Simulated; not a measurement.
# Cu2Ag2S2, PBE: a self-consistent calculation at fixed positions

Program: an electronic-structure code (development build), plane waves with its own PAW datasets. The cell is strained, with displaced atoms. It was generated, and needn't be a real material.

## Input

Lengths are in Å, energies in eV and positions fractional. Keys for the starting density, mixing and convergence are left out.

```yaml
crystal:
  lattice:
    - [2.053923, 3.220634, -0.021471]
    - [1.930707, -3.145051, -0.049525]
    - [0.13935, -0.033778, -8.022656]
  atoms:
    - { symbol: Cu, position: [0.43818, 0.565124, 0.744803] }
    - { symbol: Cu, position: [0.563899, 0.434978, 0.249963] }
    - { symbol: Ag, position: [0.972703, 0.982364, 0.483608] }
    - { symbol: Ag, position: [0.039893, 4.0e-05, 0.994091] }
    - { symbol: S, position: [0.787626, 0.21504, 0.745763] }
    - { symbol: S, position: [0.20579, 0.786761, 0.24756] }
kpoints:
  mp_grid: { grid: [5, 5, 3], shift: [0.5, 0.5, 0.0] }
magnetization:
  spin_polarized: false
scf:
  occupations: { method: fermi_dirac }
  lower_state_search: "off"
hamiltonian:
  pseudopotentials: { kind: paw }
  xc: pbe
basis:
  ecutwfc: 420
```

## Result

- Free energy: -30235.8936 eV per cell, -5039.3156 eV per atom (its zero depends on the PAW datasets)
- Energy extrapolated to zero smearing: -30235.8920 eV per cell
- Valence electrons: 88
- k-points at the start of the run: 38
- Spin: not polarised

Electrons near each atom are the smooth valence density's integral over a sphere (radii in Å: Cu 1.40, Ag 1.40, S 1.32). The spheres may overlap, only waves up to 11 Å⁻¹ are summed, and the values aren't ionic charges.

| Atom | Electrons |
|---|---|
| Cu 1 | 18.91 |
| Cu 2 | 18.93 |
| Ag 3 | 18.09 |
| Ag 4 | 18.07 |
| S 5 | 5.60 |
| S 6 | 5.71 |

Long-wave Fourier components of the smooth valence density, as the integral over the cell of the density times exp(-iG·r), in electrons:

| h k l | d, Å | Re | Im |
|---|---|---|---|
| 0 0 1 | 8.019 | -0.57 | -1.18 |
| 0 0 2 | 4.009 | -10.5 | 2.77 |
| 1 0 0 | 3.434 | 0.14 | -0.84 |
| 0 1 0 | 3.317 | 0.41 | 1.49 |
| 1 0 1 | 3.187 | 6.57 | -6.48 |
| 1 -1 0 | 3.181 | 41.5 | -2.73 |
| 1 0 -1 | 3.128 | -6.07 | -4.32 |
| 0 1 1 | 3.104 | -5.66 | -2.38 |
| 0 1 -1 | 3.029 | 6.90 | -0.64 |
| 1 -1 -1 | 2.967 | 22.4 | -3.45 |
| 1 -1 1 | 2.947 | -23.5 | -4.99 |
| 0 0 3 | 2.673 | 1.89 | -2.17 |
| 1 0 2 | 2.642 | 45.8 | 2.78 |
| 0 1 2 | 2.600 | 46.2 | 5.13 |

This state isn't known to be the ground state.
